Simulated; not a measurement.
# Pb2Sb2O4Cl2, PBEsol: a self-consistent calculation at fixed positions

Program: an electronic-structure code (development build), plane waves with its own PAW datasets. The cell is disordered. It was generated, and needn't be a real material.

## Input

Lengths are in Å, energies in eV and positions fractional. Keys for the starting density, mixing and convergence are left out.

```yaml
crystal:
  lattice:
    - [6.382103, -0.062597, -0.144859]
    - [-0.972849, 5.283107, -1.398676]
    - [-1.191039, -0.374579, 6.039706]
  atoms:
    - { symbol: Pb, position: [0.307779, 0.538604, 0.6788] }
    - { symbol: Pb, position: [0.026137, 0.071193, 0.204982] }
    - { symbol: Sb, position: [0.700446, 0.51816, 0.06477] }
    - { symbol: Sb, position: [0.907993, 0.177186, 0.728139] }
    - { symbol: O, position: [0.139281, 0.690096, 0.329786] }
    - { symbol: O, position: [0.401803, 0.046831, 0.762574] }
    - { symbol: O, position: [0.290693, 0.444559, 0.124861] }
    - { symbol: O, position: [0.942213, 0.704713, 0.567264] }
    - { symbol: Cl, position: [0.528511, 0.811544, 0.415329] }
    - { symbol: Cl, position: [0.59758, 0.325626, 0.417412] }
kpoints:
  mp_grid: { grid: [3, 4, 3], shift: [0.0, 0.5, 0.0] }
magnetization:
  spin_polarized: false
scf:
  occupations: { method: methfessel_paxton, width: 0.1209 }
hamiltonian:
  pseudopotentials: { kind: paw }
  xc: pbesol
basis:
  ecutwfc: 420
```

## Result

- Free energy: -40677.6410 eV per cell, -4067.7641 eV per atom (its zero depends on the PAW datasets)
- Energy extrapolated to zero smearing: -40677.6425 eV per cell
- Valence electrons: 96
- k-points at the start of the run: 18
- Spin: not polarised

Electrons near each atom are the smooth valence density's integral over a sphere (radii in Å: Pb 1.40, Sb 1.40, O 0.95, Cl 1.28). The spheres may overlap, only waves up to 11 Å⁻¹ are summed, and the values aren't ionic charges.

| Atom | Electrons |
|---|---|
| Pb 1 | 11.84 |
| Pb 2 | 11.83 |
| Sb 3 | 12.76 |
| Sb 4 | 12.81 |
| O 5 | 5.28 |
| O 6 | 5.29 |
| O 7 | 5.33 |
| O 8 | 5.30 |
| Cl 9 | 6.12 |
| Cl 10 | 6.14 |

Long-wave Fourier components of the smooth valence density, as its integral over the cell times exp(-iG·r), in electrons:

| h k l | d, Å | Re | Im |
|---|---|---|---|
| 1 0 0 | 6.034 | 6.20 | -0.28 |
| 0 0 1 | 5.704 | -5.36 | 0.17 |
| 0 1 0 | 5.171 | -11.2 | -4.56 |
| 1 0 -1 | 4.876 | -1.80 | 7.70 |
| 0 1 -1 | 4.646 | -11.6 | -9.87 |
| 1 -1 0 | 4.531 | 7.69 | 6.99 |
| 1 -1 1 | 3.682 | -0.98 | -15.2 |
| 1 1 -1 | 3.681 | 3.92 | -11.0 |
| 1 0 1 | 3.667 | 1.29 | 3.38 |
| 1 1 0 | 3.513 | 17.9 | -2.86 |
| 1 -1 -1 | 3.428 | 21.3 | 4.86 |
| 0 1 1 | 3.334 | 1.82 | -4.92 |
| 2 0 -1 | 3.038 | 15.1 | -1.75 |
| 2 0 0 | 3.017 | 2.58 | 5.92 |

This state isn't known to be the ground state.
